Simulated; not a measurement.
# Cd4Br8, PBE: a self-consistent calculation at fixed positions

Program: an electronic-structure code (development build), plane waves with its own PAW datasets. The cell is a slab in vacuum. It was generated, and needn't be a real material.

## Input

Lengths are in Å, energies in eV and positions fractional. Keys for the starting density, mixing and convergence are left out.

```yaml
crystal:
  lattice:
    - [9.104351, 0.0, 0.0]
    - [0.016806, -4.614301, 0.0]
    - [0.0, 0.0, 25.51493688]
  atoms:
    - { symbol: Cd, position: [0.097742, 0.250929, 0.55798644] }
    - { symbol: Cd, position: [0.895639, 0.725398, 0.38740965] }
    - { symbol: Cd, position: [0.584734, 0.747013, 0.54242702] }
    - { symbol: Cd, position: [0.408479, 0.235021, 0.40652488] }
    - { symbol: Br, position: [0.074252, 0.207439, 0.43467045] }
    - { symbol: Br, position: [0.938669, 0.795902, 0.51473541] }
    - { symbol: Br, position: [0.571536, 0.755801, 0.36745273] }
    - { symbol: Br, position: [0.439126, 0.279375, 0.58402554] }
    - { symbol: Br, position: [0.797475, 0.253292, 0.61734023] }
    - { symbol: Br, position: [0.163106, 0.76568, 0.63254727] }
    - { symbol: Br, position: [0.330004, 0.746855, 0.47363394] }
    - { symbol: Br, position: [0.668565, 0.202068, 0.46354649] }
kpoints:
  mp_grid: { grid: [2, 4, 1], shift: [0.0, 0.0, 0.0] }
magnetization:
  spin_polarized: false
scf:
  occupations: { method: fermi_dirac }
hamiltonian:
  pseudopotentials: { kind: paw }
  xc: pbe
basis:
  ecutwfc: 420
efield:
  axis: 3
  dipole_correction: true
```

## Result

- Free energy: -55287.6687 eV per cell, -4607.3057 eV per atom (its zero depends on the PAW datasets)
- Energy extrapolated to zero smearing: -55287.5477 eV per cell
- Valence electrons: 136
- k-points at the start of the run: 6
- Spin: not polarised

Electrons near each atom are the smooth valence density's integral over a sphere (radii in Å: Cd 1.40, Br 1.40). The spheres may overlap, only waves up to 11 Å⁻¹ are summed, and the values aren't ionic charges.

| Atom | Electrons |
|---|---|
| Cd 1 | 18.38 |
| Cd 2 | 18.42 |
| Cd 3 | 18.38 |
| Cd 4 | 18.45 |
| Br 5 | 5.96 |
| Br 6 | 6.02 |
| Br 7 | 6.00 |
| Br 8 | 5.97 |
| Br 9 | 5.89 |
| Br 10 | 5.91 |
| Br 11 | 6.03 |
| Br 12 | 6.04 |

Long-wave Fourier components of the smooth valence density, as its integral over the cell times exp(-iG·r), in electrons:

| h k l | d, Å | Re | Im |
|---|---|---|---|
| 0 0 1 | 25.515 | -116 | -8.18 |
| 0 0 2 | 12.758 | 67.7 | 10.6 |
| 1 0 0 | 9.104 | -2.81 | 0.59 |
| 1 0 1 | 8.575 | 8.65 | 5.13 |
| 1 0 -1 | 8.575 | -1.89 | -4.46 |
| 0 0 3 | 8.505 | -12.9 | -4.25 |
| 1 0 2 | 7.411 | -11.0 | -8.91 |
| 1 0 -2 | 7.411 | 1.69 | 4.49 |
| 0 0 4 | 6.379 | -25.9 | -9.28 |
| 1 0 3 | 6.215 | 7.86 | 8.22 |
| 1 0 -3 | 6.215 | 3.26 | -2.27 |
| 1 0 4 | 5.224 | -0.84 | -3.38 |
| 1 0 -4 | 5.224 | -8.97 | 1.55 |
| 0 0 5 | 5.103 | 39.0 | 24.9 |

This state isn't known to be the ground state.
